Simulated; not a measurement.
# KYb2F7, PBE: a self-consistent calculation at fixed positions

Program: an electronic-structure code (development build), plane waves with its own PAW datasets. The cell matches entry 1008916 of the Crystallography Open Database, at 0.986 times its volume per atom.

## Input

Lengths are in Å, energies in eV and positions fractional. Keys for the starting density, mixing and convergence are left out.

```yaml
crystal:
  lattice:
    - [6.496703, 0.0, 0.0]
    - [0.0, 4.196782, 0.0]
    - [-2.801365, 0.0, 5.758947]
  atoms:
    - { symbol: K, position: [0.5, 0.5, 0.0] }
    - { symbol: Yb, position: [0.1922, 0.0, 0.3088] }
    - { symbol: Yb, position: [0.8078, 0.0, 0.6912] }
    - { symbol: F, position: [0.543, 0.0, 0.329] }
    - { symbol: F, position: [0.457, 0.0, 0.671] }
    - { symbol: F, position: [0.1674, 0.0, 0.9546] }
    - { symbol: F, position: [0.8326, 0.0, 0.0454] }
    - { symbol: F, position: [0.2112, 0.5, 0.2932] }
    - { symbol: F, position: [0.7888, 0.5, 0.7068] }
    - { symbol: F, position: [0.0, 0.8928, 0.5] }
kpoints:
  mp_grid: { grid: [3, 4, 3], shift: [0.0, 0.0, 0.5] }
magnetization:
  spin_polarized: false
scf:
  occupations: { method: fermi_dirac }
  lower_state_search: "off"
hamiltonian:
  pseudopotentials: { kind: paw }
  xc: pbe
basis:
  ecutwfc: 420
```

## Result

- Free energy: -34801.4339 eV per cell, -3480.1434 eV per atom (its zero depends on the PAW datasets)
- Energy extrapolated to zero smearing: -34801.1130 eV per cell
- Valence electrons: 106
- k-points at the start of the run: 15
- Spin: not polarised

Electrons near each atom are the smooth valence density's integral over a sphere (radii in Å: K 1.40, Yb 1.40, F 0.96). The spheres may overlap, only waves up to 11 Å⁻¹ are summed, and the values aren't ionic charges.

| Atom | Electrons |
|---|---|
| K 1 | 7.79 |
| Yb 2 | 22.21 |
| Yb 3 | 22.21 |
| F 4 | 6.74 |
| F 5 | 6.74 |
| F 6 | 6.74 |
| F 7 | 6.74 |
| F 8 | 6.77 |
| F 9 | 6.77 |
| F 10 | 6.75 |

Long-wave Fourier components of the smooth valence density, as the integral over the cell of the density times exp(-iG·r), in electrons:

| h k l | d, Å | Re | Im |
|---|---|---|---|
| 1 0 0 | 5.842 | 11.1 | 0.00 |
| 0 0 1 | 5.759 | -11.5 | 0.00 |
| 1 0 -1 | 5.468 | 34.4 | 0.00 |
| 0 1 0 | 4.197 | 49.3 | 3.97 |
| 1 0 1 | 3.421 | -41.5 | 0.00 |
| 1 1 0 | 3.409 | 14.3 | 3.70 |
| 1 -1 0 | 3.409 | 14.3 | -3.70 |
| 0 1 1 | 3.392 | -13.9 | -3.70 |
| 0 1 -1 | 3.392 | -13.9 | -3.70 |
| 1 1 -1 | 3.329 | 21.8 | -3.69 |
| 1 -1 -1 | 3.329 | 21.8 | 3.69 |
| 2 0 -1 | 3.239 | 29.9 | 0.00 |
| 1 0 -2 | 3.196 | -29.8 | 0.00 |
| 2 0 0 | 2.921 | -19.4 | 0.00 |

This state isn't known to be the ground state.
